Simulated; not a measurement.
# MgCl2O2H4, r2SCAN: a self-consistent calculation at fixed positions

Program: an electronic-structure code (development build), plane waves with its own PAW datasets. The cell is strained, with displaced atoms. It was generated, and needn't be a real material.

## Input

Lengths are in Å, energies in eV and positions fractional. Keys for the starting density, mixing and convergence are left out.

```yaml
crystal:
  lattice:
    - [3.791719, 4.399982, 0.001585]
    - [3.621741, -4.252718, -0.041999]
    - [0.563222, -0.007553, -3.646359]
  atoms:
    - { symbol: Mg, position: [0.998105, 0.981342, 0.020189] }
    - { symbol: Cl, position: [0.22596, 0.217356, 0.43706] }
    - { symbol: Cl, position: [0.767748, 0.765744, 0.551403] }
    - { symbol: O, position: [0.24518, 0.761598, 0.009635] }
    - { symbol: O, position: [0.775158, 0.244581, 0.025096] }
    - { symbol: H, position: [0.427431, 0.811452, 0.000262] }
    - { symbol: H, position: [0.206304, 0.601316, 0.01996] }
    - { symbol: H, position: [0.565944, 0.190143, 0.03254] }
    - { symbol: H, position: [0.792592, 0.404831, 0.986798] }
kpoints:
  mp_grid: { grid: [3, 4, 5], shift: [0.5, 0.5, 0.5] }
magnetization:
  spin_polarized: false
scf:
  occupations: { method: gaussian, width: 0.1086 }
  lower_state_search: "off"
hamiltonian:
  pseudopotentials: { kind: paw }
  xc: r2scan
total_charge: -1
basis:
  ecutwfc: 500
```

## Result

- Free energy: -5294.3921 eV per cell, -588.2658 eV per atom (its zero depends on the PAW datasets)
- Energy extrapolated to zero smearing: -5294.3857 eV per cell
- Valence electrons: 41
- k-points at the start of the run: 30
- Spin: not polarised

Electrons near each atom are the smooth valence density's integral over a sphere (radii in Å: Mg 1.40, Cl 1.28, O 0.95, H 0.66). The spheres may overlap, only waves up to 11 Å⁻¹ are summed, and the values aren't ionic charges.

| Atom | Electrons |
|---|---|
| Mg 1 | 9.32 |
| Cl 2 | 6.34 |
| Cl 3 | 6.34 |
| O 4 | 6.09 |
| O 5 | 6.00 |
| H 6 | 0.86 |
| H 7 | 1.30 |
| H 8 | 0.66 |
| H 9 | 1.32 |

Long-wave Fourier components of the smooth valence density, as its integral over the cell times exp(-iG·r), in electrons:

| h k l | d, Å | Re | Im |
|---|---|---|---|
| 1 0 0 | 5.700 | 10.2 | 0.06 |
| 0 1 0 | 5.477 | 10.3 | 0.97 |
| 1 -1 0 | 4.324 | 5.51 | -0.82 |
| 1 1 0 | 3.658 | 9.46 | -0.46 |
| 0 0 1 | 3.643 | 11.4 | -2.52 |
| 1 0 1 | 3.246 | 4.02 | -1.21 |
| 0 1 1 | 3.225 | 3.05 | -0.48 |
| 1 0 -1 | 2.919 | 8.20 | 0.86 |
| 0 1 -1 | 2.872 | 8.60 | 1.78 |
| 2 0 0 | 2.850 | -8.14 | 1.03 |
| 1 1 1 | 2.813 | 21.0 | -1.08 |
| 1 -1 -1 | 2.800 | -9.08 | -0.13 |
| 1 -1 1 | 2.772 | -9.02 | -0.30 |
| 0 2 0 | 2.738 | -8.19 | 1.27 |

This state isn't known to be the ground state.
